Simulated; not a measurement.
# O3VCu, a composed functional: a self-consistent calculation at fixed positions

Program: an electronic-structure code (development build), plane waves with its own PAW datasets. The cell is strained, with displaced atoms. It was generated, and needn't be a real material.

## Input

Lengths are in Å, energies in eV and positions fractional. Keys for the starting density, mixing and convergence are left out.

```yaml
crystal:
  lattice:
    - [4.770895, -0.121599, 0.020247]
    - [2.162651, 4.888586, -0.023525]
    - [-2.323618, 1.199596, 4.133696]
  atoms:
    - { symbol: O, position: [0.327825, 0.216221, 0.979699] }
    - { symbol: V, position: [0.244861, 0.952988, 0.859335] }
    - { symbol: O, position: [0.024712, 0.752172, 0.547873] }
    - { symbol: O, position: [0.257733, 0.775576, 0.206471] }
    - { symbol: Cu, position: [0.209665, 0.435327, 0.341184] }
kpoints:
  mp_grid: { grid: [3, 2, 3], shift: [0, 0, 0] }
magnetization:
  spin_polarized: false
scf:
  occupations: { method: fermi_dirac }
hamiltonian:
  pseudopotentials: { kind: paw }
  xc:
    exchange: pbe
    correlation: pbe
    exx: [{ coeff: 0.238, omega: 1.095 }, { coeff: 0.138 }]
basis:
  ecutwfc: 420
```

## Result

The hybrid ran on the mesh above. Its free energy and density were then corrected to a 5×4×4 mesh, by adding the change that a PBE run showed between the two meshes.

- Free energy: -11231.8558 eV per cell, -2246.3712 eV per atom (its zero depends on the PAW datasets)
- Valence electrons: 50
- k-points at the start of the run: 10
- Spin: not polarised

Electrons near each atom are the smooth valence density's integral over a sphere (radii in Å: O 0.95, V 1.40, Cu 1.40). The spheres may overlap, only waves up to 11 Å⁻¹ are summed, and the values aren't ionic charges.

| Atom | Electrons |
|---|---|
| O 1 | 5.66 |
| V 2 | 12.94 |
| O 3 | 5.48 |
| O 4 | 5.51 |
| Cu 5 | 18.13 |

Long-wave Fourier components of the smooth valence density, as the integral over the cell of the density times exp(-iG·r), in electrons:

| h k l | d, Å | Re | Im |
|---|---|---|---|
| 0 1 0 | 4.774 | -3.50 | 2.00 |
| 0 0 1 | 4.151 | -1.09 | -9.03 |
| 1 0 -1 | 4.038 | 0.46 | -1.26 |
| 1 1 0 | 3.926 | -5.77 | 9.22 |
| 1 0 0 | 3.746 | 6.73 | -34.9 |
| 0 1 1 | 3.633 | 11.1 | 14.7 |
| 1 1 -1 | 3.512 | -11.2 | -20.7 |
| 0 1 -1 | 2.794 | 15.9 | -18.6 |
| 1 -1 -1 | 2.781 | -18.6 | -12.2 |
| 1 2 0 | 2.615 | 14.0 | -3.95 |
| 1 1 1 | 2.464 | 14.5 | -7.86 |
| 1 -1 0 | 2.459 | -1.21 | -0.53 |
| 1 0 -2 | 2.444 | -16.9 | 5.29 |
| 0 2 0 | 2.387 | 4.23 | 13.0 |

This state isn't known to be the ground state.
